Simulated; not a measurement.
# Se6Cr2Cu2Sn, r2SCAN: a self-consistent calculation at fixed positions

Program: an electronic-structure code (development build), plane waves with its own PAW datasets. The cell is a stack of two films. It was generated, and needn't be a real material.

## Input

Lengths are in Å, energies in eV and positions fractional. Keys for the starting density, mixing and convergence are left out.

```yaml
crystal:
  lattice:
    - [3.754861, 0.009659, -0.009887]
    - [-1.857639, 7.655609, -0.052178]
    - [-0.021943, -0.061878, 8.252678]
  atoms:
    - { symbol: Se, position: [0.143462, 0.812068, 0.256166] }
    - { symbol: Se, position: [0.560414, 0.583644, 0.612602] }
    - { symbol: Se, position: [0.946196, 0.285763, 0.144336] }
    - { symbol: Se, position: [0.317116, 0.05475, 0.446716] }
    - { symbol: Cr, position: [0.356371, 0.104776, 0.162034], spin: 3.0 }
    - { symbol: Cr, position: [0.733481, 0.83919, 0.505647], spin: 3.0 }
    - { symbol: Cu, position: [0.735436, 0.793729, 0.074299], spin: 1.0 }
    - { symbol: Cu, position: [0.997211, 0.525556, 0.348402], spin: 1.0 }
    - { symbol: Sn, position: [0.972995, 0.136256, 0.810831] }
    - { symbol: Se, position: [0.504779, 0.354061, 0.865613] }
    - { symbol: Se, position: [0.239828, 0.846519, 0.802234] }
kpoints:
  mp_grid: { grid: [5, 3, 2], shift: [0.5, 0.5, 0.0] }
magnetization:
  spin_polarized: true
scf:
  occupations: { method: gaussian, width: 0.0102 }
hamiltonian:
  pseudopotentials: { kind: paw }
  xc: r2scan
basis:
  ecutwfc: 500
```

## Result

- Free energy: -58932.5765 eV per cell, -5357.5070 eV per atom (its zero depends on the PAW datasets)
- Energy extrapolated to zero smearing: -58932.5764 eV per cell
- Valence electrons: 176
- k-points at the start of the run: 16
- Spin: collinear
- Total spin moment of the cell: about 6.2 μB

Electrons near each atom are the smooth valence density's integral over a sphere (radii in Å: Se 1.40, Cr 1.40, Cu 1.40, Sn 1.40). The spheres may overlap, only waves up to 11 Å⁻¹ are summed, and the values aren't ionic charges. The spin moments are the program's own, from other spheres that don't overlap.

| Atom | Electrons | Spin moment, μB |
|---|---|---|
| Se 1 | 15.56 | -0.05 |
| Se 2 | 15.12 | -0.14 |
| Se 3 | 15.27 | -0.10 |
| Se 4 | 15.22 | -0.14 |
| Cr 5 | 13.51 | 2.93 |
| Cr 6 | 13.42 | 2.87 |
| Cu 7 | 18.50 | 0.00 |
| Cu 8 | 18.28 | -0.01 |
| Sn 9 | 12.29 | 0.00 |
| Se 10 | 15.13 | -0.07 |
| Se 11 | 14.90 | -0.05 |

Long-wave Fourier components of the smooth valence density, as its integral over the cell times exp(-iG·r), in electrons:

| h k l | d, Å | Re | Im |
|---|---|---|---|
| 0 0 1 | 8.252 | 2.11 | -18.4 |
| 0 1 0 | 7.660 | 15.3 | 16.0 |
| 0 1 -1 | 5.656 | 2.59 | -14.7 |
| 0 1 1 | 5.573 | 11.6 | -20.7 |
| 0 0 2 | 4.126 | -12.4 | 2.98 |
| 0 2 0 | 3.830 | -13.7 | 12.0 |
| 0 1 -2 | 3.655 | -5.63 | 11.9 |
| 1 0 0 | 3.651 | 7.39 | -4.09 |
| 1 -1 0 | 3.643 | 8.46 | -21.2 |
| 0 1 2 | 3.610 | 12.9 | 3.41 |
| 0 2 -1 | 3.494 | -34.5 | 19.5 |
| 0 2 1 | 3.454 | -40.9 | 23.2 |
| 1 0 -1 | 3.350 | 5.75 | 33.5 |
| 1 -1 -1 | 3.334 | 14.0 | -19.8 |

This state isn't known to be the ground state.
